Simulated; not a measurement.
# F6Al2, a composed functional: a self-consistent calculation at fixed positions

Program: an electronic-structure code (development build), plane waves with its own PAW datasets. The cell is a known structure type with other elements put in, at an estimated volume. It was generated, and needn't be a real material.

## Input

Lengths are in Å, energies in eV and positions fractional. Keys for the starting density, mixing and convergence are left out.

```yaml
crystal:
  lattice:
    - [2.337488, 4.044952, 0.0]
    - [2.337488, -4.044952, 0.0]
    - [1.52196, 0.0, -4.61549]
  atoms:
    - { symbol: F, position: [0.42689, 0.06951, 0.2248] }
    - { symbol: F, position: [0.93049, 0.57311, 0.7752] }
    - { symbol: F, position: [0.57311, 0.93049, 0.7752] }
    - { symbol: F, position: [0.06951, 0.42689, 0.2248] }
    - { symbol: F, position: [0.2147, 0.2147, 0.7737] }
    - { symbol: F, position: [0.7853, 0.7853, 0.2263] }
    - { symbol: Al, position: [0.1662, 0.8338, 0.0] }
    - { symbol: Al, position: [0.8338, 0.1662, 0.0] }
kpoints:
  mp_grid: { grid: [3, 3, 3], shift: [0, 0, 0] }
magnetization:
  spin_polarized: false
scf:
  occupations: { method: methfessel_paxton, width: 0.1869 }
hamiltonian:
  pseudopotentials: { kind: paw }
  xc:
    exchange: hjs_pbesol
    correlation: pbesol
    exx: { coeff: 0.231, omega: 0.208 }
basis:
  ecutwfc: 420
```

## Result

The hybrid ran on the mesh above. Its free energy and density were then corrected to a 5×5×4 mesh, by adding the change that a PBEsol run showed between the two meshes.

- Free energy: -5883.0571 eV per cell, -735.3821 eV per atom (its zero depends on the PAW datasets)
- Valence electrons: 48
- k-points at the start of the run: 10
- Spin: not polarised

Electrons near each atom are the smooth valence density's integral over a sphere (radii in Å: F 0.96, Al 1.40). The spheres may overlap, only waves up to 11 Å⁻¹ are summed, and the values aren't ionic charges.

| Atom | Electrons |
|---|---|
| F 1 | 6.82 |
| F 2 | 6.82 |
| F 3 | 6.82 |
| F 4 | 6.82 |
| F 5 | 6.82 |
| F 6 | 6.82 |
| Al 7 | 4.50 |
| Al 8 | 4.50 |

Long-wave Fourier components of the smooth valence density, as the integral over the cell of the density times exp(-iG·r), in electrons:

| h k l | d, Å | Re | Im |
|---|---|---|---|
| 0 0 1 | 4.615 | 8.35 | 0.00 |
| 1 -1 0 | 4.045 | -3.99 | 0.00 |
| 0 1 0 | 3.892 | 3.67 | 0.00 |
| 1 0 0 | 3.892 | 3.67 | 0.00 |
| 0 1 1 | 3.484 | 2.35 | 0.00 |
| 1 0 1 | 3.484 | 2.35 | 0.00 |
| 1 -1 1 | 3.042 | -0.97 | 0.00 |
| 1 -1 -1 | 3.042 | -0.97 | 0.00 |
| 0 1 -1 | 2.640 | -0.53 | 0.00 |
| 1 0 -1 | 2.640 | -0.53 | 0.00 |
| 0 0 2 | 2.308 | -26.0 | 0.00 |
| 1 -2 0 | 2.305 | 1.78 | 0.00 |
| 2 -1 0 | 2.305 | 1.78 | 0.00 |
| 1 1 1 | 2.302 | -0.61 | 0.00 |

This state isn't known to be the ground state.
